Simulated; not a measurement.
# AlO3, a composed functional: a self-consistent calculation at fixed positions

Program: an electronic-structure code (development build), plane waves with its own PAW datasets. The system is an isolated atom, molecule or cluster in a periodic box.

## Input

Lengths are in Å, energies in eV and positions fractional. Keys for the starting density, mixing and convergence are left out.

```yaml
crystal:
  lattice:
    - [11.614668, 0.0, 0.0]
    - [0.0, 11.614668, 0.0]
    - [0.0, 0.0, 11.614668]
  atoms:
    - { symbol: Al, position: [0.5, 0.5, 0.5] }
    - { symbol: O, position: [0.643788679, 0.5, 0.5] }
    - { symbol: O, position: [0.428105661, 0.624524649, 0.5] }
    - { symbol: O, position: [0.428105661, 0.375475351, 0.5] }
kpoints:
  mp_grid: { grid: [1, 1, 1], shift: [0.0, 0.0, 0.0] }
magnetization:
  spin_polarized: true
scf:
  occupations: { method: gaussian, width: 0.0125 }
hamiltonian:
  pseudopotentials: { kind: paw }
  xc: { exchange: r2scan, correlation: pbe }
basis:
  ecutwfc: 500
```

## Result

- Free energy: -2238.5712 eV per cell, -559.6428 eV per atom (its zero depends on the PAW datasets)
- Energy extrapolated to zero smearing: -2238.5712 eV per cell
- Valence electrons: 21
- k-points at the start of the run: 1 (the crystal's symmetry wasn't imposed)
- Spin: collinear
- Total spin moment of the cell: about 1.0 μB

Electrons near each atom are the smooth valence density's integral over a sphere (radii in Å: Al 1.40, O 0.95). The spheres may overlap, only waves up to 11 Å⁻¹ are summed, and the values aren't ionic charges. The spin moments are the program's own, from other spheres that don't overlap.

| Atom | Electrons | Spin moment, μB |
|---|---|---|
| Al 1 | 4.58 | 0.00 |
| O 2 | 5.49 | 0.70 |
| O 3 | 5.49 | 0.70 |
| O 4 | 5.49 | -0.68 |

Long-wave Fourier components of the smooth valence density, as its integral over the cell times exp(-iG·r), in electrons:

| h k l | d, Å | Re | Im |
|---|---|---|---|
| 0 0 1 | 11.615 | -20.3 | 0.00 |
| 0 1 0 | 11.615 | -16.7 | 0.00 |
| 1 0 0 | 11.615 | -16.7 | -0.56 |
| 0 1 1 | 8.213 | 16.2 | 0.00 |
| 0 1 -1 | 8.213 | 16.2 | 0.00 |
| 1 0 1 | 8.213 | 16.2 | 0.55 |
| 1 0 -1 | 8.213 | 16.2 | 0.54 |
| 1 1 0 | 8.213 | 13.0 | -1.03 |
| 1 -1 0 | 8.213 | 13.0 | -1.04 |
| 1 1 1 | 6.706 | -12.6 | 1.00 |
| 1 1 -1 | 6.706 | -12.6 | 1.01 |
| 1 -1 1 | 6.706 | -12.6 | 1.01 |
| 1 -1 -1 | 6.706 | -12.6 | 1.00 |
| 0 0 2 | 5.807 | 18.5 | 0.00 |

This state isn't known to be the ground state.
